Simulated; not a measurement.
# CaO2H2, PBE: a self-consistent calculation at fixed positions

Program: an electronic-structure code (development build), plane waves with its own PAW datasets. The cell is strained, with displaced atoms. It was generated, and needn't be a real material.

## Input

Lengths are in Å, energies in eV and positions fractional. Keys for the starting density, mixing and convergence are left out.

```yaml
crystal:
  lattice:
    - [3.56261, 0.010477, 0.012085]
    - [-1.772232, 3.097779, 0.000149]
    - [0.0165, 0.009761, 4.949363]
  atoms:
    - { symbol: Ca, position: [0.962434, 0.972145, 0.011351] }
    - { symbol: O, position: [0.332823, 0.675191, 0.224719] }
    - { symbol: O, position: [0.644438, 0.335262, 0.767567] }
    - { symbol: H, position: [0.309557, 0.652467, 0.413427] }
    - { symbol: H, position: [0.60888, 0.337517, 0.574674] }
kpoints:
  mp_grid: { grid: [6, 6, 4], shift: [0.0, 0.0, 0.5] }
magnetization:
  spin_polarized: false
scf:
  occupations: { method: fermi_dirac }
  lower_state_search: "off"
hamiltonian:
  pseudopotentials: { kind: paw }
  xc: pbe
basis:
  ecutwfc: 420
```

## Result

- Free energy: -2987.8335 eV per cell, -597.5667 eV per atom (its zero depends on the PAW datasets)
- Energy extrapolated to zero smearing: -2987.8335 eV per cell
- Valence electrons: 24
- k-points at the start of the run: 72
- Spin: not polarised

Electrons near each atom are the smooth valence density's integral over a sphere (radii in Å: Ca 1.40, O 0.95, H 0.66). The spheres may overlap, only waves up to 11 Å⁻¹ are summed, and the values aren't ionic charges.

| Atom | Electrons |
|---|---|
| Ca 1 | 8.64 |
| O 2 | 5.90 |
| O 3 | 5.85 |
| H 4 | 1.14 |
| H 5 | 1.07 |

Long-wave Fourier components of the smooth valence density, as its integral over the cell times exp(-iG·r), in electrons:

| h k l | d, Å | Re | Im |
|---|---|---|---|
| 0 0 1 | 4.949 | 7.92 | -0.53 |
| 0 1 0 | 3.103 | 0.65 | 1.15 |
| 1 0 0 | 3.098 | -0.16 | 0.82 |
| 1 -1 0 | 3.082 | 1.17 | -0.16 |
| 1 0 1 | 2.635 | -2.35 | 0.14 |
| 0 1 1 | 2.634 | 12.5 | 0.52 |
| 0 1 -1 | 2.624 | -2.79 | 1.66 |
| 1 -1 1 | 2.621 | 12.5 | 1.00 |
| 1 0 -1 | 2.616 | 11.8 | 1.95 |
| 1 -1 -1 | 2.612 | -2.90 | 0.00 |
| 0 0 2 | 2.475 | -2.58 | -1.03 |
| 1 0 2 | 1.941 | 5.55 | 0.63 |
| 0 1 2 | 1.938 | 6.91 | 0.07 |
| 1 -1 2 | 1.933 | 6.75 | 0.12 |

This state isn't known to be the ground state.
